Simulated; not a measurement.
# Er2B4, PBE: a self-consistent calculation at fixed positions

Program: an electronic-structure code (development build), plane waves with its own PAW datasets. The cell matches entry 1510665 of the Crystallography Open Database, at 1.040 times its volume per atom.

## Input

Lengths are in Å, energies in eV and positions fractional. Keys for the starting density, mixing and convergence are left out.

```yaml
crystal:
  lattice:
    - [1.66171287, 2.87816775, 0.0]
    - [-1.66171287, 2.87816775, 3.84017791]
    - [3.32342573, 0.0, 3.84017791]
  atoms:
    - { symbol: Er, position: [0.0, 0.0, 0.0], spin: 3.0 }
    - { symbol: Er, position: [0.5, 0.5, 0.5], spin: 3.0 }
    - { symbol: B, position: [0.25, 0.4167, 0.0833] }
    - { symbol: B, position: [0.75, 0.9167, 0.5833] }
    - { symbol: B, position: [0.24995, 0.08335, 0.41665] }
    - { symbol: B, position: [0.74995, 0.58335, 0.91665] }
kpoints:
  mp_grid: { grid: [6, 4, 4], shift: [0.5, 0.0, 0.0] }
magnetization:
  spin_polarized: true
scf:
  occupations: { method: fermi_dirac }
hamiltonian:
  pseudopotentials: { kind: paw }
  xc: pbe
basis:
  ecutwfc: 420
```

## Result

- Free energy: -24801.0175 eV per cell, -4133.5029 eV per atom (its zero depends on the PAW datasets)
- Energy extrapolated to zero smearing: -24800.9306 eV per cell
- Valence electrons: 56
- k-points at the start of the run: 48 (the crystal's symmetry wasn't imposed)
- Spin: collinear
- Total spin moment of the cell: about 5.5 μB

Electrons near each atom are the smooth valence density's integral over a sphere (radii in Å: Er 1.40, B 1.15). The spheres may overlap, only waves up to 11 Å⁻¹ are summed, and the values aren't ionic charges. The spin moments are the program's own, from other spheres that don't overlap.

| Atom | Electrons | Spin moment, μB |
|---|---|---|
| Er 1 | 20.10 | 2.73 |
| Er 2 | 20.10 | 2.73 |
| B 3 | 2.90 | 0.01 |
| B 4 | 2.91 | -0.01 |
| B 5 | 2.91 | -0.01 |
| B 6 | 2.90 | 0.01 |

Long-wave Fourier components of the smooth valence density, as its integral over the cell times exp(-iG·r), in electrons:

| h k l | d, Å | Re | Im |
|---|---|---|---|
| 0 1 1 | 3.840 | 25.6 | 0.00 |
| 1 0 1 | 2.878 | 25.4 | 0.00 |
| 0 1 -1 | 2.878 | 25.4 | 0.00 |
| 1 1 0 | 2.878 | 25.4 | 0.00 |
| 1 -1 0 | 2.303 | 25.1 | 0.00 |
| 0 2 0 | 2.303 | 25.1 | 0.00 |
| 1 1 2 | 2.303 | 25.1 | 0.00 |
| 0 0 2 | 2.303 | 25.1 | 0.00 |
| 1 2 1 | 2.303 | 25.1 | 0.00 |
| 1 0 -1 | 2.303 | 25.1 | 0.00 |
| 0 2 2 | 1.920 | 20.7 | 0.00 |
| 1 -1 2 | 1.662 | 16.2 | 0.00 |
| 2 1 1 | 1.662 | 16.2 | 0.00 |
| 1 2 -1 | 1.662 | 16.2 | 0.00 |

This state isn't known to be the ground state. An open f shell has many self-consistent states, and a run often ends in a higher one.
